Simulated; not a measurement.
# CaZn, PBE: a self-consistent calculation at fixed positions

Program: an electronic-structure code (development build), plane waves with its own PAW datasets. The cell is a known structure type with other elements put in, at an estimated volume. It was generated, and needn't be a real material.

## Input

Lengths are in Å, energies in eV and positions fractional. Keys for the starting density, mixing and convergence are left out.

```yaml
crystal:
  lattice:
    - [3.754074, 0.0, 0.0]
    - [0.0, 3.754074, 0.0]
    - [0.0, 0.0, 3.754074]
  atoms:
    - { symbol: Ca, position: [0.0, 0.0, 0.0] }
    - { symbol: Zn, position: [0.5, 0.5, 0.5] }
kpoints:
  mp_grid: { grid: [5, 5, 5], shift: [0.0, 0.0, 0.0] }
magnetization:
  spin_polarized: false
scf:
  occupations: { method: fermi_dirac, width: 0.0251 }
  lower_state_search: "off"
hamiltonian:
  pseudopotentials: { kind: paw }
  xc: pbe
basis:
  ecutwfc: 420
```

## Result

- Free energy: -5136.3738 eV per cell, -2568.1869 eV per atom (its zero depends on the PAW datasets)
- Energy extrapolated to zero smearing: -5136.3693 eV per cell
- Valence electrons: 22
- k-points at the start of the run: 10
- Spin: not polarised

Electrons near each atom are the smooth valence density's integral over a sphere (radii in Å: Ca 1.40, Zn 1.40). The spheres may overlap, only waves up to 11 Å⁻¹ are summed, and the values aren't ionic charges.

| Atom | Electrons |
|---|---|
| Ca 1 | 8.40 |
| Zn 2 | 11.07 |

Long-wave Fourier components of the smooth valence density, as its integral over the cell times exp(-iG·r), in electrons:

| h k l | d, Å | Re | Im |
|---|---|---|---|
| 0 0 1 | 3.754 | -2.86 | 0.00 |
| 0 1 0 | 3.754 | -2.86 | 0.00 |
| 1 0 0 | 3.754 | -2.86 | 0.00 |
| 0 1 1 | 2.655 | 12.8 | 0.00 |
| 0 1 -1 | 2.655 | 12.8 | 0.00 |
| 1 0 1 | 2.655 | 12.8 | 0.00 |
| 1 0 -1 | 2.655 | 12.8 | 0.00 |
| 1 1 0 | 2.655 | 12.8 | 0.00 |
| 1 -1 0 | 2.655 | 12.8 | 0.00 |
| 1 1 1 | 2.167 | -2.67 | 0.00 |
| 1 1 -1 | 2.167 | -2.67 | 0.00 |
| 1 -1 1 | 2.167 | -2.67 | 0.00 |
| 1 -1 -1 | 2.167 | -2.67 | 0.00 |
| 0 0 2 | 1.877 | 9.29 | 0.00 |

This state isn't known to be the ground state.
